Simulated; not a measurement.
# Al2N6Ti7Tl, r2SCAN +U: a self-consistent calculation at fixed positions

Program: an electronic-structure code (development build), plane waves with its own PAW datasets. The cell is a crystal's, with a point defect. It was generated, and needn't be a real material.

## Input

Lengths are in Å, energies in eV and positions fractional. Keys for the starting density, mixing and convergence are left out.

```yaml
crystal:
  lattice:
    - [1.571952, 2.709352, -0.045919]
    - [-1.562771, 2.704051, -0.02819]
    - [-0.138681, -0.334687, 23.679469]
  atoms:
    - { symbol: Al, position: [0.300858, 0.294182, 0.247074] }
    - { symbol: Al, position: [0.65561, 0.590189, 0.75122] }
    - { symbol: "N", position: [0.939547, 0.109602, 0.007117] }
    - { symbol: "N", position: [0.039966, 0.004944, 0.500844] }
    - { symbol: Ti, position: [0.0685, 0.97017, 0.16181] }
    - { symbol: Ti, position: [0.971231, 0.975763, 0.65784] }
    - { symbol: Tl, position: [0.924808, 0.990752, 0.336839] }
    - { symbol: Ti, position: [0.969161, 0.951755, 0.840808] }
    - { symbol: Ti, position: [0.331908, 0.348685, 0.055776] }
    - { symbol: Ti, position: [0.720762, 0.611053, 0.549204] }
    - { symbol: Ti, position: [0.309654, 0.342607, 0.44276] }
    - { symbol: Ti, position: [0.689205, 0.60434, 0.932786] }
    - { symbol: "N", position: [0.64849, 0.702701, 0.09958] }
    - { symbol: "N", position: [0.350008, 0.300127, 0.61132] }
    - { symbol: "N", position: [0.767383, 0.631055, 0.391223] }
    - { symbol: "N", position: [0.356338, 0.337536, 0.892201] }
kpoints:
  mp_grid: { grid: [7, 7, 1], shift: [0.0, 0.0, 0.5] }
magnetization:
  spin_polarized: false
scf:
  occupations: { method: fermi_dirac }
  lower_state_search: "off"
hamiltonian:
  pseudopotentials: { kind: paw }
  xc: r2scan
  hubbard:
    projectors: all-electron-ortho-atomic
    sites: [{ species: Ti, l: d, u: 4.21, j: 0.55 }]
basis:
  ecutwfc: 500
```

## Result

- Free energy: -32370.0918 eV per cell, -2023.1307 eV per atom (its zero depends on the PAW datasets)
- Energy extrapolated to zero smearing: -32369.9850 eV per cell
- Valence electrons: 133
- k-points at the start of the run: 25
- Spin: not polarised

Electrons near each atom are the smooth valence density's integral over a sphere (radii in Å: Al 1.40, N 1.02, Ti 1.40, Tl 1.40). The spheres may overlap, only waves up to 11 Å⁻¹ are summed, and the values aren't ionic charges.

| Atom | Electrons |
|---|---|
| Al 1 | 2.22 |
| Al 2 | 2.15 |
| N 3 | 4.93 |
| N 4 | 5.00 |
| Ti 5 | 10.89 |
| Ti 6 | 11.07 |
| Tl 7 | 11.89 |
| Ti 8 | 11.12 |
| Ti 9 | 11.40 |
| Ti 10 | 11.12 |
| Ti 11 | 11.27 |
| Ti 12 | 11.39 |
| N 13 | 5.02 |
| N 14 | 4.97 |
| N 15 | 5.19 |
| N 16 | 5.16 |

Eigenvalues of the Hubbard occupation matrices (for one spin):

- Ti 5 3d: 0.16 0.18 0.24 0.29 0.52
- Ti 6 3d: 0.18 0.21 0.26 0.31 0.36
- Ti 8 3d: 0.20 0.22 0.27 0.30 0.42
- Ti 9 3d: 0.17 0.18 0.19 0.30 0.33
- Ti 10 3d: 0.21 0.23 0.24 0.28 0.32
- Ti 11 3d: 0.17 0.19 0.20 0.30 0.41
- Ti 12 3d: 0.19 0.21 0.24 0.31 0.34

Long-wave Fourier components of the smooth valence density, as its integral over the cell times exp(-iG·r), in electrons:

| h k l | d, Å | Re | Im |
|---|---|---|---|
| 0 0 1 | 23.672 | -0.62 | -0.84 |
| 0 0 2 | 11.836 | 22.9 | 2.23 |
| 0 0 3 | 7.891 | -1.59 | 0.68 |
| 0 0 4 | 5.918 | -23.9 | -1.63 |
| 0 0 5 | 4.734 | -4.93 | -3.76 |
| 0 0 6 | 3.945 | 10.7 | -4.82 |
| 0 0 7 | 3.382 | -5.28 | -4.75 |
| 0 0 8 | 2.959 | -16.5 | -8.03 |
| 1 0 0 | 2.716 | 15.7 | 4.32 |
| 0 1 0 | 2.709 | 7.27 | -0.64 |
| 1 1 0 | 2.706 | 10.6 | 5.03 |
| 1 0 -1 | 2.706 | 0.89 | -1.34 |
| 1 1 -1 | 2.697 | 4.46 | -3.65 |
| 0 1 -1 | 2.692 | 1.19 | 0.82 |

This state isn't known to be the ground state.
